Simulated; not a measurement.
# MoBa2ZnO6, a composed functional: a self-consistent calculation at fixed positions

Program: an electronic-structure code (development build), plane waves with its own PAW datasets. The cell is a known structure type with other elements put in, at an estimated volume. It was generated, and needn't be a real material.

## Input

Lengths are in Å, energies in eV and positions fractional. Keys for the starting density, mixing and convergence are left out.

```yaml
crystal:
  lattice:
    - [0.0, 4.117091, 4.117091]
    - [4.117091, 0.0, 4.117091]
    - [4.117091, 4.117091, 0.0]
  atoms:
    - { symbol: Mo, position: [0.0, 0.0, 0.0] }
    - { symbol: Ba, position: [0.25, 0.25, 0.25] }
    - { symbol: Ba, position: [0.75, 0.75, 0.75] }
    - { symbol: Zn, position: [0.5, 0.5, 0.5] }
    - { symbol: O, position: [0.776, 0.224, 0.224] }
    - { symbol: O, position: [0.224, 0.776, 0.224] }
    - { symbol: O, position: [0.224, 0.776, 0.776] }
    - { symbol: O, position: [0.776, 0.224, 0.776] }
    - { symbol: O, position: [0.224, 0.224, 0.776] }
    - { symbol: O, position: [0.776, 0.776, 0.224] }
kpoints:
  mp_grid: { grid: [4, 4, 4], shift: [0.0, 0.0, 0.0] }
magnetization:
  spin_polarized: false
scf:
  occupations: { method: fermi_dirac, width: 0.0856 }
  lower_state_search: "off"
hamiltonian:
  pseudopotentials: { kind: paw }
  xc:
    exchange: { pbe: { weight: 1.0, kappa: 1.024, mu: 0.2094 } }
    correlation: { pbe: { weight: 1.0, beta: 0.0841 } }
basis:
  ecutwfc: 420
```

## Result

- Free energy: -23538.8053 eV per cell, -2353.8805 eV per atom (its zero depends on the PAW datasets)
- Energy extrapolated to zero smearing: -23538.8053 eV per cell
- Valence electrons: 82
- k-points at the start of the run: 8
- Spin: not polarised

Electrons near each atom are the smooth valence density's integral over a sphere (radii in Å: Mo 1.40, Ba 1.40, Zn 1.40, O 0.95). The spheres may overlap, only waves up to 11 Å⁻¹ are summed, and the values aren't ionic charges.

| Atom | Electrons |
|---|---|
| Mo 1 | 14.64 |
| Ba 2 | 7.37 |
| Ba 3 | 7.37 |
| Zn 4 | 10.99 |
| O 5 | 5.75 |
| O 6 | 5.75 |
| O 7 | 5.75 |
| O 8 | 5.75 |
| O 9 | 5.75 |
| O 10 | 5.75 |

Long-wave Fourier components of the smooth valence density, as its integral over the cell times exp(-iG·r), in electrons:

| h k l | d, Å | Re | Im |
|---|---|---|---|
| 0 0 1 | 4.754 | 5.74 | 0.00 |
| 0 1 0 | 4.754 | 5.74 | 0.00 |
| 1 0 0 | 4.754 | 5.74 | 0.00 |
| 1 1 1 | 4.754 | 5.74 | 0.00 |
| 0 1 1 | 4.117 | 19.5 | 0.00 |
| 1 0 1 | 4.117 | 19.5 | 0.00 |
| 1 1 0 | 4.117 | 19.5 | 0.00 |
| 0 1 -1 | 2.911 | 14.0 | 0.00 |
| 1 0 -1 | 2.911 | 14.0 | 0.00 |
| 1 1 2 | 2.911 | 14.0 | 0.00 |
| 1 2 1 | 2.911 | 14.0 | 0.00 |
| 1 -1 0 | 2.911 | 14.0 | 0.00 |
| 2 1 1 | 2.911 | 14.0 | 0.00 |
| 0 1 2 | 2.483 | -2.66 | 0.00 |

This state isn't known to be the ground state.
